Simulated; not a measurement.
# Co6Sc3Sn3, PBE: a self-consistent calculation at fixed positions

Program: an electronic-structure code (development build), plane waves with its own PAW datasets. The cell is a slab in vacuum. It was generated, and needn't be a real material.

## Input

Lengths are in Å, energies in eV and positions fractional. Keys for the starting density, mixing and convergence are left out.

```yaml
crystal:
  lattice:
    - [4.405535, 0.0, 0.0]
    - [2.200608, -3.818783, 0.0]
    - [0.0, 0.0, 22.850565]
  atoms:
    - { symbol: Co, position: [0.361515, 0.405812, 0.061573] }
    - { symbol: Co, position: [0.70694, 0.719698, 0.219869] }
    - { symbol: Co, position: [0.059757, 0.102252, 0.378041] }
    - { symbol: Co, position: [0.069427, 0.008697, 0.140342] }
    - { symbol: Co, position: [0.423403, 0.39312, 0.303344] }
    - { symbol: Co, position: [0.731827, 0.759102, 0.4599] }
    - { symbol: Sc, position: [0.734236, 0.727389, 0.099551] }
    - { symbol: Sc, position: [0.056097, 0.069655, 0.250849] }
    - { symbol: Sc, position: [0.410162, 0.393901, 0.408097] }
    - { symbol: Sn, position: [0.029896, 0.060531, 0.020834] }
    - { symbol: Sn, position: [0.374477, 0.396742, 0.177228] }
    - { symbol: Sn, position: [0.736946, 0.764727, 0.331523] }
kpoints:
  mp_grid: { grid: [5, 5, 1], shift: [0.0, 0.0, 0.0] }
magnetization:
  spin_polarized: false
scf:
  occupations: { method: fermi_dirac }
  lower_state_search: "off"
hamiltonian:
  pseudopotentials: { kind: paw }
  xc: pbe
basis:
  ecutwfc: 420
```

## Result

- Free energy: -55235.9466 eV per cell, -4602.9956 eV per atom (its zero depends on the PAW datasets)
- Energy extrapolated to zero smearing: -55235.7077 eV per cell
- Valence electrons: 177
- k-points at the start of the run: 13
- Spin: not polarised

Electrons near each atom are the smooth valence density's integral over a sphere (radii in Å: Co 1.39, Sc 1.40, Sn 1.40). The spheres may overlap, only waves up to 11 Å⁻¹ are summed, and the values aren't ionic charges.

| Atom | Electrons |
|---|---|
| Co 1 | 16.65 |
| Co 2 | 16.80 |
| Co 3 | 16.59 |
| Co 4 | 16.82 |
| Co 5 | 16.82 |
| Co 6 | 16.15 |
| Sc 7 | 9.76 |
| Sc 8 | 9.83 |
| Sc 9 | 9.76 |
| Sn 10 | 12.22 |
| Sn 11 | 12.49 |
| Sn 12 | 12.52 |

Long-wave Fourier components of the smooth valence density, as its integral over the cell times exp(-iG·r), in electrons:

| h k l | d, Å | Re | Im |
|---|---|---|---|
| 0 0 1 | 22.851 | 8.18 | -117 |
| 0 0 2 | 11.425 | -9.73 | -1.96 |
| 0 0 3 | 7.617 | 6.95 | -34.6 |
| 0 0 4 | 5.713 | -9.10 | -3.62 |
| 0 0 5 | 4.570 | 4.89 | -12.6 |
| 0 1 0 | 3.819 | 2.82 | 1.75 |
| 1 0 0 | 3.817 | 0.83 | 0.91 |
| 1 1 0 | 3.815 | 0.74 | 5.65 |
| 0 0 6 | 3.808 | 1.86 | -6.28 |
| 0 1 1 | 3.767 | 2.12 | -9.93 |
| 0 1 -1 | 3.767 | 0.66 | -11.0 |
| 1 0 1 | 3.765 | 6.68 | -16.0 |
| 1 0 -1 | 3.765 | 6.57 | -21.5 |
| 1 1 1 | 3.763 | 21.6 | 3.46 |

This state isn't known to be the ground state.
